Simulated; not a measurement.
# Ta2O6Li2S, r2SCAN: a self-consistent calculation at fixed positions

Program: an electronic-structure code (development build), plane waves with its own PAW datasets. The cell is a crystal's, with a point defect. It was generated, and needn't be a real material.

## Input

Lengths are in Å, energies in eV and positions fractional. Keys for the starting density, mixing and convergence are left out.

```yaml
crystal:
  lattice:
    - [5.600796, 0.00509, 0.006392]
    - [-2.79599, 4.835895, -0.008886]
    - [-2.793231, 1.604412, 4.989375]
  atoms:
    - { symbol: Ta, position: [0.001594, 0.016043, 0.995057] }
    - { symbol: Ta, position: [0.502753, 0.506925, 0.517909] }
    - { symbol: O, position: [0.136792, 0.259629, 0.237029] }
    - { symbol: O, position: [0.748366, 0.609816, 0.214996] }
    - { symbol: O, position: [0.340052, 0.862774, 0.174395] }
    - { symbol: O, position: [0.218017, 0.404294, 0.690765] }
    - { symbol: O, position: [0.865571, 0.764789, 0.703869] }
    - { symbol: O, position: [0.638404, 0.142896, 0.690526] }
    - { symbol: Li, position: [0.303998, 0.675653, 0.881789] }
    - { symbol: Li, position: [0.776948, 0.239031, 0.340128] }
    - { symbol: S, position: [0.452163, 0.429846, 0.944883] }
kpoints:
  mp_grid: { grid: [4, 4, 4], shift: [0.5, 0.0, 0.5] }
magnetization:
  spin_polarized: false
scf:
  occupations: { method: gaussian, width: 0.0221 }
  lower_state_search: "off"
hamiltonian:
  pseudopotentials: { kind: paw }
  xc: r2scan
basis:
  ecutwfc: 500
```

## Result

- Free energy: -24618.2024 eV per cell, -2238.0184 eV per atom (its zero depends on the PAW datasets)
- Energy extrapolated to zero smearing: -24618.2024 eV per cell
- Valence electrons: 74
- k-points at the start of the run: 32
- Spin: not polarised

Electrons near each atom are the smooth valence density's integral over a sphere (radii in Å: Ta 1.40, O 0.95, Li 1.40, S 1.32). The spheres may overlap, only waves up to 11 Å⁻¹ are summed, and the values aren't ionic charges.

| Atom | Electrons |
|---|---|
| Ta 1 | 11.02 |
| Ta 2 | 11.11 |
| O 3 | 5.65 |
| O 4 | 5.72 |
| O 5 | 5.64 |
| O 6 | 6.11 |
| O 7 | 5.67 |
| O 8 | 5.64 |
| Li 9 | 3.84 |
| Li 10 | 3.04 |
| S 11 | 7.20 |

Long-wave Fourier components of the smooth valence density, as its integral over the cell times exp(-iG·r), in electrons:

| h k l | d, Å | Re | Im |
|---|---|---|---|
| 0 0 1 | 4.994 | 3.36 | 2.15 |
| 1 0 0 | 4.616 | -2.67 | -1.39 |
| 0 1 0 | 4.607 | -6.15 | -2.22 |
| 1 -1 -1 | 4.604 | 5.33 | -2.84 |
| 1 -1 0 | 4.073 | 19.7 | 2.84 |
| 1 0 -1 | 4.071 | 13.5 | -3.41 |
| 0 1 1 | 4.060 | 13.8 | 1.04 |
| 1 0 1 | 2.966 | 6.34 | -6.85 |
| 0 1 -1 | 2.965 | 9.96 | 4.39 |
| 1 -1 -2 | 2.959 | 12.5 | 0.65 |
| 2 -1 -1 | 2.800 | 2.31 | 3.06 |
| 1 1 0 | 2.797 | 6.92 | 0.82 |
| 1 -2 -1 | 2.793 | -1.22 | 6.05 |
| 1 -1 1 | 2.552 | -1.40 | 0.57 |

This state isn't known to be the ground state.
